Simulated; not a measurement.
# V2O4, a composed functional: a self-consistent calculation at fixed positions

Program: an electronic-structure code (development build), plane waves with its own PAW datasets. The cell is a known structure type with other elements put in, at an estimated volume. It was generated, and needn't be a real material.

## Input

Lengths are in Å, energies in eV and positions fractional. Keys for the starting density, mixing and convergence are left out.

```yaml
crystal:
  lattice:
    - [4.730044, 0.0, 0.0]
    - [0.0, 4.730044, 0.0]
    - [0.0, 0.0, 2.745539]
  atoms:
    - { symbol: V, position: [0.0, 0.0, 0.0] }
    - { symbol: V, position: [0.5, 0.5, 0.5] }
    - { symbol: O, position: [0.3018, 0.3018, 0.0] }
    - { symbol: O, position: [0.1982, 0.8018, 0.5] }
    - { symbol: O, position: [0.6982, 0.6982, 0.0] }
    - { symbol: O, position: [0.8018, 0.1982, 0.5] }
kpoints:
  mp_grid: { grid: [2, 2, 4], shift: [0, 0, 0] }
magnetization:
  spin_polarized: false
scf:
  occupations: { method: gaussian, width: 0.2586 }
hamiltonian:
  pseudopotentials: { kind: paw }
  xc:
    exchange: pbe
    correlation: pbe
    exx: { coeff: 0.23, omega: 0.224 }
basis:
  ecutwfc: 420
```

## Result

The hybrid ran on the mesh above. Its free energy and density were then corrected to a 4×4×7 mesh, by adding the change that a PBE run showed between the two meshes.

- Free energy: -8094.4720 eV per cell, -1349.0787 eV per atom (its zero depends on the PAW datasets)
- Valence electrons: 50
- k-points at the start of the run: 9
- Spin: not polarised

Electrons near each atom are the smooth valence density's integral over a sphere (radii in Å: V 1.40, O 0.95). The spheres may overlap, only waves up to 11 Å⁻¹ are summed, and the values aren't ionic charges.

| Atom | Electrons |
|---|---|
| V 1 | 13.22 |
| V 2 | 13.22 |
| O 3 | 5.75 |
| O 4 | 5.75 |
| O 5 | 5.75 |
| O 6 | 5.75 |

Long-wave Fourier components of the smooth valence density, as its integral over the cell times exp(-iG·r), in electrons:

| h k l | d, Å | Re | Im |
|---|---|---|---|
| 1 1 0 | 3.345 | 19.3 | 0.00 |
| 1 -1 0 | 3.345 | 19.3 | 0.00 |
| 0 1 1 | 2.374 | 8.67 | 0.00 |
| 0 1 -1 | 2.374 | 8.67 | 0.00 |
| 1 0 1 | 2.374 | 8.67 | 0.00 |
| 1 0 -1 | 2.374 | 8.67 | 0.00 |
| 0 2 0 | 2.365 | 1.70 | 0.00 |
| 2 0 0 | 2.365 | 1.70 | 0.00 |
| 1 1 1 | 2.122 | -11.6 | 0.00 |
| 1 1 -1 | 2.122 | -11.6 | 0.00 |
| 1 -1 1 | 2.122 | 11.6 | 0.00 |
| 1 -1 -1 | 2.122 | 11.6 | 0.00 |
| 1 2 0 | 2.115 | 7.66 | 0.00 |
| 1 -2 0 | 2.115 | -7.66 | 0.00 |

This state isn't known to be the ground state.
